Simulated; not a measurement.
# Zn4Th, r2SCAN: a self-consistent calculation at fixed positions

Program: an electronic-structure code (development build), plane waves with its own PAW datasets. The cell is strained, with displaced atoms. It was generated, and needn't be a real material.

## Input

Lengths are in Å, energies in eV and positions fractional. Keys for the starting density, mixing and convergence are left out.

```yaml
crystal:
  lattice:
    - [0.004441, 4.184795, -0.062002]
    - [4.171253, 0.004441, 0.025003]
    - [2.057327, 2.170302, -5.185966]
  atoms:
    - { symbol: Zn, position: [0.396899, 0.371176, 0.251431] }
    - { symbol: Zn, position: [0.593879, 0.636045, 0.771897] }
    - { symbol: Zn, position: [0.770552, 0.265474, 0.509686] }
    - { symbol: Zn, position: [0.243889, 0.740835, 0.499475] }
    - { symbol: Th, position: [0.995819, 0.004058, 0.986321] }
kpoints:
  mp_grid: { grid: [5, 5, 4], shift: [0.5, 0.0, 0.0] }
magnetization:
  spin_polarized: false
scf:
  occupations: { method: fermi_dirac }
  lower_state_search: "off"
hamiltonian:
  pseudopotentials: { kind: paw }
  xc: r2scan
basis:
  ecutwfc: 500
```

## Result

- Free energy: -26548.8007 eV per cell, -5309.7601 eV per atom (its zero depends on the PAW datasets)
- Energy extrapolated to zero smearing: -26548.7620 eV per cell
- Valence electrons: 60
- k-points at the start of the run: 51
- Spin: not polarised

Electrons near each atom are the smooth valence density's integral over a sphere (radii in Å: Zn 1.40, Th 1.40). The spheres may overlap, only waves up to 11 Å⁻¹ are summed, and the values aren't ionic charges.

| Atom | Electrons |
|---|---|
| Zn 1 | 11.66 |
| Zn 2 | 11.66 |
| Zn 3 | 11.54 |
| Zn 4 | 11.55 |
| Th 5 | 8.41 |

Long-wave Fourier components of the smooth valence density, as the integral over the cell of the density times exp(-iG·r), in electrons:

| h k l | d, Å | Re | Im |
|---|---|---|---|
| 0 0 1 | 5.165 | -11.7 | 1.20 |
| 1 0 1 | 3.918 | -8.55 | 1.38 |
| 0 1 0 | 3.884 | -8.64 | 0.18 |
| 0 1 1 | 3.852 | -7.10 | 1.69 |
| 1 0 0 | 3.838 | -8.29 | -0.37 |
| 1 1 1 | 2.957 | 3.79 | 0.74 |
| 1 -1 0 | 2.950 | 3.05 | 1.47 |
| 1 0 2 | 2.698 | 16.8 | -1.03 |
| 0 1 -1 | 2.671 | 14.5 | 0.23 |
| 0 1 2 | 2.640 | 9.37 | -0.93 |
| 1 0 -1 | 2.621 | 10.1 | 0.68 |
| 1 -1 1 | 2.595 | 15.7 | -0.44 |
| 0 0 2 | 2.583 | 2.73 | 1.81 |
| 1 1 2 | 2.580 | 17.6 | -1.43 |

This state isn't known to be the ground state.
